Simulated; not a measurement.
# Mn2C2O6, PBE: a self-consistent calculation at fixed positions

Program: an electronic-structure code (development build), plane waves with its own PAW datasets. The cell is strained, with displaced atoms. It was generated, and needn't be a real material.

## Input

Lengths are in Å, energies in eV and positions fractional. Keys for the starting density, mixing and convergence are left out.

```yaml
crystal:
  lattice:
    - [4.961092, 0.131272, -0.029854]
    - [-2.366861, 4.367929, 0.086179]
    - [-2.47526, 1.502085, 5.002909]
  atoms:
    - { symbol: Mn, position: [0.968534, 0.997429, 0.977647] }
    - { symbol: Mn, position: [0.486604, 0.483434, 0.472151] }
    - { symbol: C, position: [0.257069, 0.740673, 0.729563] }
    - { symbol: C, position: [0.751588, 0.245592, 0.243434] }
    - { symbol: O, position: [0.532858, 0.793711, 0.752458] }
    - { symbol: O, position: [0.239195, 0.026225, 0.728781] }
    - { symbol: O, position: [0.97058, 0.494043, 0.72931] }
    - { symbol: O, position: [0.462836, 0.209011, 0.260341] }
    - { symbol: O, position: [0.761085, 0.967246, 0.272888] }
    - { symbol: O, position: [0.007606, 0.512723, 0.280715] }
kpoints:
  mp_grid: { grid: [4, 4, 4], shift: [0.0, 0.0, 0.0] }
magnetization:
  spin_polarized: false
scf:
  occupations: { method: fermi_dirac }
  lower_state_search: "off"
hamiltonian:
  pseudopotentials: { kind: paw }
  xc: pbe
basis:
  ecutwfc: 420
```

## Result

- Free energy: -11695.5486 eV per cell, -1169.5549 eV per atom (its zero depends on the PAW datasets)
- Energy extrapolated to zero smearing: -11695.3217 eV per cell
- Valence electrons: 74
- k-points at the start of the run: 36
- Spin: not polarised

Electrons near each atom are the smooth valence density's integral over a sphere (radii in Å: Mn 1.40, C 1.06, O 0.95). The spheres may overlap, only waves up to 11 Å⁻¹ are summed, and the values aren't ionic charges.

| Atom | Electrons |
|---|---|
| Mn 1 | 14.05 |
| Mn 2 | 14.05 |
| C 3 | 5.28 |
| C 4 | 5.03 |
| O 5 | 5.99 |
| O 6 | 5.70 |
| O 7 | 5.75 |
| O 8 | 5.75 |
| O 9 | 5.83 |
| O 10 | 5.76 |

Long-wave Fourier components of the smooth valence density, as its integral over the cell times exp(-iG·r), in electrons:

| h k l | d, Å | Re | Im |
|---|---|---|---|
| 0 0 1 | 4.962 | -3.67 | -0.38 |
| 1 0 0 | 4.247 | 0.61 | 1.90 |
| 0 1 0 | 4.204 | 2.59 | -0.71 |
| 1 -1 -1 | 4.101 | 1.64 | 3.69 |
| 0 1 1 | 3.864 | 10.7 | 4.84 |
| 1 0 -1 | 3.795 | 10.2 | 0.17 |
| 1 -1 0 | 3.634 | 10.1 | 1.16 |
| 1 0 1 | 2.855 | 27.2 | 6.05 |
| 1 -1 -2 | 2.834 | 31.1 | -4.25 |
| 0 1 -1 | 2.801 | 29.6 | -1.90 |
| 1 1 0 | 2.596 | 9.25 | 3.40 |
| 0 1 2 | 2.511 | -1.37 | -1.87 |
| 0 0 2 | 2.481 | -7.86 | 6.34 |
| 1 -2 -1 | 2.479 | 14.4 | -2.84 |

This state isn't known to be the ground state.
